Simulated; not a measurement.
# Fe, a composed functional: a self-consistent calculation at fixed positions

Program: an electronic-structure code (development build), plane waves with its own PAW datasets. The cell matches entry 9008469 of the Crystallography Open Database, at 0.937 times its volume per atom.

## Input

Lengths are in Å, energies in eV and positions fractional. Keys for the starting density, mixing and convergence are left out.

```yaml
crystal:
  lattice:
    - [0.0, 1.756861, 1.756861]
    - [1.756861, 0.0, 1.756861]
    - [1.756861, 1.756861, 0.0]
  atoms:
    - { symbol: Fe, position: [0.0, 0.0, 0.0] }
kpoints:
  mp_grid: { grid: [5, 5, 5], shift: [0, 0, 0] }
magnetization:
  spin_polarized: false
scf:
  occupations: { method: fermi_dirac, width: 0.0131 }
hamiltonian:
  pseudopotentials: { kind: paw }
  xc: { preset: r2scan0, exx: 0.378 }
basis:
  ecutwfc: 500
```

## Result

The hybrid ran on the mesh above. Its free energy and density were then corrected to a 9×9×9 mesh, by adding the change that an r2SCAN run showed between the two meshes.

- Free energy: -4478.6669 eV per cell, -4478.6669 eV per atom (its zero depends on the PAW datasets)
- Valence electrons: 16
- k-points at the start of the run: 10
- Spin: not polarised

Electrons near each atom are the smooth valence density's integral over a sphere (radii in Å: Fe 1.40). The spheres may overlap, only waves up to 11 Å⁻¹ are summed, and the values aren't ionic charges.

| Atom | Electrons |
|---|---|
| Fe 1 | 16.22 |

Long-wave Fourier components of the smooth valence density, as its integral over the cell times exp(-iG·r), in electrons:

| h k l | d, Å | Re | Im |
|---|---|---|---|
| 0 0 1 | 2.029 | 8.43 | 0.00 |
| 0 1 0 | 2.029 | 8.43 | 0.00 |
| 1 0 0 | 2.029 | 8.43 | 0.00 |
| 1 1 1 | 2.029 | 8.43 | 0.00 |
| 0 1 1 | 1.757 | 7.24 | 0.00 |
| 1 0 1 | 1.757 | 7.24 | 0.00 |
| 1 1 0 | 1.757 | 7.24 | 0.00 |
| 0 1 -1 | 1.242 | 4.25 | 0.00 |
| 1 0 -1 | 1.242 | 4.25 | 0.00 |
| 1 1 2 | 1.242 | 4.25 | 0.00 |
| 1 2 1 | 1.242 | 4.25 | 0.00 |
| 1 -1 0 | 1.242 | 4.25 | 0.00 |
| 2 1 1 | 1.242 | 4.25 | 0.00 |
| 0 1 2 | 1.059 | 2.90 | 0.00 |

A later search on this cell and these settings reached a state 1571 meV per atom lower, so the state above isn't the ground state.
